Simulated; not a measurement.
# Mg4La2, a composed functional: a self-consistent calculation at fixed positions

Program: an electronic-structure code (development build), plane waves with its own PAW datasets. The cell is strained, with displaced atoms. It was generated, and needn't be a real material.

## Input

Lengths are in Å, energies in eV and positions fractional. Keys for the starting density, mixing and convergence are left out.

```yaml
crystal:
  lattice:
    - [-0.014681, 4.324292, 4.336877]
    - [4.348949, -0.013952, 4.336148]
    - [4.342985, 4.317599, -0.007988]
  atoms:
    - { symbol: Mg, position: [0.655245, 0.536099, 0.628927] }
    - { symbol: Mg, position: [0.152398, 0.592984, 0.5688] }
    - { symbol: Mg, position: [0.632101, 0.613599, 0.072479] }
    - { symbol: Mg, position: [0.639176, 0.186685, 0.569324] }
    - { symbol: La, position: [0.064176, 0.03374, 0.945621] }
    - { symbol: La, position: [0.252576, 0.202925, 0.253248] }
kpoints:
  mp_grid: { grid: [2, 2, 2], shift: [0, 0, 0] }
magnetization:
  spin_polarized: false
scf:
  occupations: { method: fermi_dirac }
hamiltonian:
  pseudopotentials: { kind: paw }
  xc:
    exchange: pbe
    correlation: pbe
    exx: { coeff: 0.317, omega: 0.168 }
basis:
  ecutwfc: 420
```

## Result

The hybrid ran on the mesh above. Its free energy and density were then corrected to a 4×4×4 mesh, by adding the change that a PBE run showed between the two meshes.

- Free energy: -20207.8751 eV per cell, -3367.9792 eV per atom (its zero depends on the PAW datasets)
- Valence electrons: 62
- k-points at the start of the run: 8
- Spin: not polarised

Electrons near each atom are the smooth valence density's integral over a sphere (radii in Å: Mg 1.40, La 1.40). The spheres may overlap, only waves up to 11 Å⁻¹ are summed, and the values aren't ionic charges.

| Atom | Electrons |
|---|---|
| Mg 1 | 9.03 |
| Mg 2 | 9.00 |
| Mg 3 | 8.96 |
| Mg 4 | 9.06 |
| La 5 | 8.19 |
| La 6 | 8.18 |

Long-wave Fourier components of the smooth valence density, as its integral over the cell times exp(-iG·r), in electrons:

| h k l | d, Å | Re | Im |
|---|---|---|---|
| 1 0 0 | 5.021 | -4.59 | 2.82 |
| 0 1 0 | 5.019 | -9.51 | -4.25 |
| 0 0 1 | 5.010 | -7.12 | 4.86 |
| 1 1 1 | 4.998 | -4.96 | -8.20 |
| 0 1 1 | 4.353 | 5.85 | 0.80 |
| 1 1 0 | 4.340 | 5.81 | -5.96 |
| 1 0 1 | 4.328 | -3.52 | -0.17 |
| 1 0 -1 | 3.077 | 7.63 | -0.76 |
| 1 -1 0 | 3.076 | 6.60 | -7.19 |
| 1 2 1 | 3.071 | 8.79 | 4.98 |
| 0 1 -1 | 3.067 | 8.06 | 8.69 |
| 2 1 1 | 3.062 | 6.72 | -3.46 |
| 1 1 2 | 3.062 | 7.87 | 0.86 |
| 1 -1 -1 | 2.627 | 14.8 | 7.99 |

This state isn't known to be the ground state.
